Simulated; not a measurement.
# Ba6N4Zn4, a composed functional: a self-consistent calculation at fixed positions

Program: an electronic-structure code (development build), plane waves with its own PAW datasets. The cell is a known structure type with other elements put in, then strained and with its atoms displaced. It was generated, and needn't be a real material.

## Input

Lengths are in Å, energies in eV and positions fractional. Keys for the starting density, mixing and convergence are left out.

```yaml
crystal:
  lattice:
    - [9.626008, 0.221866, 0.056922]
    - [0.093331, 4.013413, 0.034409]
    - [-3.997129, -0.014406, 9.06314]
  atoms:
    - { symbol: Ba, position: [0.03084, 0.269769, 0.168528] }
    - { symbol: Ba, position: [0.985308, 0.771415, 0.823657] }
    - { symbol: "N", position: [0.077527, 0.247995, 0.698639] }
    - { symbol: "N", position: [0.939233, 0.740323, 0.329864] }
    - { symbol: "N", position: [0.180816, 0.25351, 0.004589] }
    - { symbol: "N", position: [0.806799, 0.74894, 0.975377] }
    - { symbol: Zn, position: [0.246065, 0.230303, 0.849203] }
    - { symbol: Zn, position: [0.75564, 0.720824, 0.155634] }
    - { symbol: Zn, position: [0.424008, 0.237699, 0.444476] }
    - { symbol: Zn, position: [0.574069, 0.761971, 0.550311] }
    - { symbol: Ba, position: [0.618068, 0.231067, 0.860043] }
    - { symbol: Ba, position: [0.37006, 0.758398, 0.140187] }
    - { symbol: Ba, position: [0.8152, 0.24956, 0.446078] }
    - { symbol: Ba, position: [0.191944, 0.730784, 0.547612] }
kpoints:
  mp_grid: { grid: [2, 5, 2], shift: [0.5, 0.5, 0.0] }
magnetization:
  spin_polarized: false
scf:
  occupations: { method: fermi_dirac }
  lower_state_search: "off"
hamiltonian:
  pseudopotentials: { kind: paw }
  xc: { exchange: r2scan, correlation: pbesol }
total_charge: 1
basis:
  ecutwfc: 500
```

## Result

- Free energy: -50727.0497 eV per cell, -3623.3607 eV per atom (its zero depends on the PAW datasets)
- Energy extrapolated to zero smearing: -50726.9488 eV per cell
- Valence electrons: 127
- k-points at the start of the run: 10
- Spin: not polarised

Electrons near each atom are the smooth valence density's integral over a sphere (radii in Å: Ba 1.40, N 1.02, Zn 1.40). The spheres may overlap, only waves up to 11 Å⁻¹ are summed, and the values aren't ionic charges.

| Atom | Electrons |
|---|---|
| Ba 1 | 7.42 |
| Ba 2 | 7.45 |
| N 3 | 4.89 |
| N 4 | 4.76 |
| N 5 | 4.81 |
| N 6 | 4.71 |
| Zn 7 | 12.25 |
| Zn 8 | 11.56 |
| Zn 9 | 11.22 |
| Zn 10 | 11.19 |
| Ba 11 | 7.40 |
| Ba 12 | 7.40 |
| Ba 13 | 7.38 |
| Ba 14 | 7.39 |

Long-wave Fourier components of the smooth valence density, as its integral over the cell times exp(-iG·r), in electrons:

| h k l | d, Å | Re | Im |
|---|---|---|---|
| 0 0 1 | 9.086 | 0.00 | 0.28 |
| 1 0 0 | 8.822 | 4.35 | -1.89 |
| 1 0 -1 | 8.159 | 2.05 | -1.00 |
| 1 0 1 | 5.353 | 25.4 | -0.32 |
| 1 0 -2 | 4.913 | -21.7 | -0.49 |
| 2 0 -1 | 4.788 | -39.4 | -2.13 |
| 0 0 2 | 4.543 | 12.5 | 3.03 |
| 2 0 0 | 4.411 | -5.51 | -1.50 |
| 2 0 -2 | 4.079 | 5.43 | -0.14 |
| 0 1 0 | 4.010 | 0.92 | -0.12 |
| 1 1 0 | 3.720 | -26.3 | -2.00 |
| 0 1 1 | 3.692 | 11.1 | 2.42 |
| 0 1 -1 | 3.646 | -12.3 | -5.02 |
| 1 1 -1 | 3.643 | -8.98 | -2.98 |

This state isn't known to be the ground state.
